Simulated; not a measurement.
# Sr2ZnN2, r2SCAN: a self-consistent calculation at fixed positions

Program: an electronic-structure code (development build), plane waves with its own PAW datasets. The cell is a slab in vacuum. It was generated, and needn't be a real material.

## Input

Lengths are in Å, energies in eV and positions fractional. Keys for the starting density, mixing and convergence are left out.

```yaml
crystal:
  lattice:
    - [3.909641, 0.0, 0.0]
    - [-0.263012, 3.817407, 0.0]
    - [0.0, 0.0, 21.43531238]
  atoms:
    - { symbol: Sr, position: [0.558741, 0.58547, 0.48741021] }
    - { symbol: Sr, position: [0.035721, 0.100481, 0.58983045] }
    - { symbol: Zn, position: [0.056316, 0.07183, 0.40084402] }
    - { symbol: "N", position: [0.556719, 0.603632, 0.59915598] }
    - { symbol: "N", position: [0.053083, 0.087896, 0.47698301] }
kpoints:
  mp_grid: { grid: [5, 5, 1], shift: [0.0, 0.0, 0.0] }
magnetization:
  spin_polarized: false
scf:
  occupations: { method: fermi_dirac }
hamiltonian:
  pseudopotentials: { kind: paw }
  xc: r2scan
basis:
  ecutwfc: 500
```

## Result

- Free energy: -11204.7412 eV per cell, -2240.9482 eV per atom (its zero depends on the PAW datasets)
- Energy extrapolated to zero smearing: -11204.6551 eV per cell
- Valence electrons: 42
- k-points at the start of the run: 13
- Spin: not polarised

Electrons near each atom are the smooth valence density's integral over a sphere (radii in Å: Sr 1.40, Zn 1.40, N 1.02). The spheres may overlap, only waves up to 11 Å⁻¹ are summed, and the values aren't ionic charges.

| Atom | Electrons |
|---|---|
| Sr 1 | 8.18 |
| Sr 2 | 8.12 |
| Zn 3 | 11.88 |
| N 4 | 4.58 |
| N 5 | 4.99 |

Long-wave Fourier components of the smooth valence density, as its integral over the cell times exp(-iG·r), in electrons:

| h k l | d, Å | Re | Im |
|---|---|---|---|
| 0 0 1 | 21.435 | -36.7 | -0.26 |
| 0 0 2 | 10.718 | 23.0 | 0.74 |
| 0 0 3 | 7.145 | -6.86 | -1.54 |
| 0 0 4 | 5.359 | -5.75 | 2.56 |
| 0 0 5 | 4.287 | 11.0 | -3.54 |
| 1 0 0 | 3.900 | 9.05 | -2.32 |
| 1 0 1 | 3.837 | -9.30 | -2.74 |
| 1 0 -1 | 3.837 | -5.12 | 6.30 |
| 0 1 0 | 3.817 | 8.27 | -4.15 |
| 0 1 1 | 3.758 | -8.65 | -1.13 |
| 0 1 -1 | 3.758 | -4.46 | 7.75 |
| 1 0 2 | 3.665 | 5.70 | 6.72 |
| 1 0 -2 | 3.665 | -0.89 | -7.46 |
| 0 1 2 | 3.596 | 5.38 | 5.86 |

This state isn't known to be the ground state.
